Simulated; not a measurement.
# Mo4Ge4, a composed functional: a self-consistent calculation at fixed positions

Program: an electronic-structure code (development build), plane waves with its own PAW datasets. The cell is a known structure type with other elements put in, at an estimated volume. It was generated, and needn't be a real material.

## Input

Lengths are in Å, energies in eV and positions fractional. Keys for the starting density, mixing and convergence are left out.

```yaml
crystal:
  lattice:
    - [5.28520217, 0.0, 0.0]
    - [0.0, 7.09329818, 0.0]
    - [0.0, 0.0, 3.54664909]
  atoms:
    - { symbol: Mo, position: [0.123, 0.177, 0.25] }
    - { symbol: Mo, position: [0.877, 0.823, 0.75] }
    - { symbol: Mo, position: [0.623, 0.323, 0.75] }
    - { symbol: Mo, position: [0.377, 0.677, 0.25] }
    - { symbol: Ge, position: [0.603, 0.029, 0.25] }
    - { symbol: Ge, position: [0.397, 0.971, 0.75] }
    - { symbol: Ge, position: [0.103, 0.471, 0.75] }
    - { symbol: Ge, position: [0.897, 0.529, 0.25] }
kpoints:
  mp_grid: { grid: [4, 3, 5], shift: [0.0, 0.0, 0.0] }
magnetization:
  spin_polarized: false
scf:
  occupations: { method: fermi_dirac }
  lower_state_search: "off"
hamiltonian:
  pseudopotentials: { kind: paw }
  xc: { exchange: r2scan, correlation: pbe }
basis:
  ecutwfc: 500
```

## Result

- Free energy: -37069.9668 eV per cell, -4633.7459 eV per atom (its zero depends on the PAW datasets)
- Energy extrapolated to zero smearing: -37069.8407 eV per cell
- Valence electrons: 112
- k-points at the start of the run: 18
- Spin: not polarised

Electrons near each atom are the smooth valence density's integral over a sphere (radii in Å: Mo 1.40, Ge 1.40). The spheres may overlap, only waves up to 11 Å⁻¹ are summed, and the values aren't ionic charges.

| Atom | Electrons |
|---|---|
| Mo 1 | 12.43 |
| Mo 2 | 12.43 |
| Mo 3 | 12.43 |
| Mo 4 | 12.43 |
| Ge 5 | 13.86 |
| Ge 6 | 13.86 |
| Ge 7 | 13.86 |
| Ge 8 | 13.86 |

Long-wave Fourier components of the smooth valence density, as its integral over the cell times exp(-iG·r), in electrons:

| h k l | d, Å | Re | Im |
|---|---|---|---|
| 1 1 0 | 4.238 | -22.7 | 0.00 |
| 1 -1 0 | 4.238 | -22.7 | 0.00 |
| 0 2 0 | 3.547 | 17.6 | 0.00 |
| 1 0 1 | 2.945 | 2.03 | 0.00 |
| 1 0 -1 | 2.945 | -2.03 | 0.00 |
| 1 2 0 | 2.945 | -8.45 | 0.00 |
| 1 -2 0 | 2.945 | 8.45 | 0.00 |
| 1 1 1 | 2.720 | -12.3 | 0.00 |
| 1 1 -1 | 2.720 | 12.3 | 0.00 |
| 1 -1 1 | 2.720 | 12.3 | 0.00 |
| 1 -1 -1 | 2.720 | -12.3 | 0.00 |
| 2 0 0 | 2.643 | 10.4 | 0.00 |
| 0 2 1 | 2.508 | -32.0 | 0.00 |
| 0 2 -1 | 2.508 | 32.0 | 0.00 |

This state isn't known to be the ground state.
